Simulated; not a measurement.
# Si2Dy2In3, PBE +U: a self-consistent calculation at fixed positions

Program: an electronic-structure code (development build), plane waves with its own PAW datasets. The cell is a known structure type with other elements put in, then strained and with its atoms displaced. It was generated, and needn't be a real material.

## Input

Lengths are in Å, energies in eV and positions fractional. Keys for the starting density, mixing and convergence are left out.

```yaml
crystal:
  lattice:
    - [-0.142774, 4.258821, 0.007917]
    - [5.647483, -2.309189, 0.127169]
    - [1.218296, -0.057355, -6.737745]
  atoms:
    - { symbol: Si, position: [0.076705, 0.189696, 0.350156] }
    - { symbol: Si, position: [0.886098, 0.816599, 0.634626] }
    - { symbol: Dy, position: [0.617694, 0.251534, 0.661566], spin: 5.0 }
    - { symbol: Dy, position: [0.360984, 0.737653, 0.339662], spin: -5.0 }
    - { symbol: In, position: [0.020357, 0.005774, 0.005635] }
    - { symbol: In, position: [0.305294, 0.61404, 0.892943] }
    - { symbol: In, position: [0.679212, 0.415217, 0.141244] }
kpoints:
  mp_grid: { grid: [5, 3, 3], shift: [0.5, 0.5, 0.0] }
magnetization:
  spin_polarized: true
scf:
  occupations: { method: fermi_dirac }
hamiltonian:
  pseudopotentials: { kind: paw }
  xc: pbe
  hubbard:
    projectors: atomic
    sites: [{ species: Dy, l: f, u: 3.0, j: 0.57 }]
basis:
  ecutwfc: 420
```

## Result

- Free energy: -39278.3768 eV per cell, -5611.1967 eV per atom (its zero depends on the PAW datasets)
- Energy extrapolated to zero smearing: -39278.2682 eV per cell
- Valence electrons: 87
- k-points at the start of the run: 23
- Spin: collinear
- Total spin moment of the cell: about 0.0 μB

Electrons near each atom are the smooth valence density's integral over a sphere (radii in Å: Si 1.40, Dy 1.40, In 1.40). The spheres may overlap, only waves up to 11 Å⁻¹ are summed, and the values aren't ionic charges. The spin moments are the program's own, from other spheres that don't overlap.

| Atom | Electrons | Spin moment, μB |
|---|---|---|
| Si 1 | 3.29 | 0.00 |
| Si 2 | 3.22 | 0.00 |
| Dy 3 | 17.86 | 4.37 |
| Dy 4 | 17.90 | -4.43 |
| In 5 | 11.52 | 0.00 |
| In 6 | 11.55 | 0.00 |
| In 7 | 11.60 | 0.00 |

Long-wave Fourier components of the smooth valence density, as its integral over the cell times exp(-iG·r), in electrons:

| h k l | d, Å | Re | Im |
|---|---|---|---|
| 0 0 1 | 6.764 | 4.69 | -2.26 |
| 0 1 0 | 5.502 | -6.00 | 1.13 |
| 0 1 1 | 4.632 | 13.8 | 3.94 |
| 1 -1 0 | 4.054 | -12.3 | -1.68 |
| 0 1 -1 | 3.978 | -16.6 | -1.13 |
| 1 0 0 | 3.884 | -15.3 | -2.51 |
| 1 -1 -1 | 3.578 | 7.38 | 1.22 |
| 1 0 1 | 3.441 | 5.07 | -2.69 |
| 1 -1 1 | 3.385 | 20.6 | -0.80 |
| 0 0 2 | 3.382 | -4.02 | -0.60 |
| 1 0 -1 | 3.299 | 19.3 | -1.27 |
| 0 1 2 | 3.103 | -21.9 | 1.50 |
| 1 -2 0 | 2.869 | 35.9 | 2.06 |
| 1 -2 -1 | 2.769 | -15.9 | 0.01 |

This state isn't known to be the ground state. An open f shell has many self-consistent states, and a run often ends in a higher one.
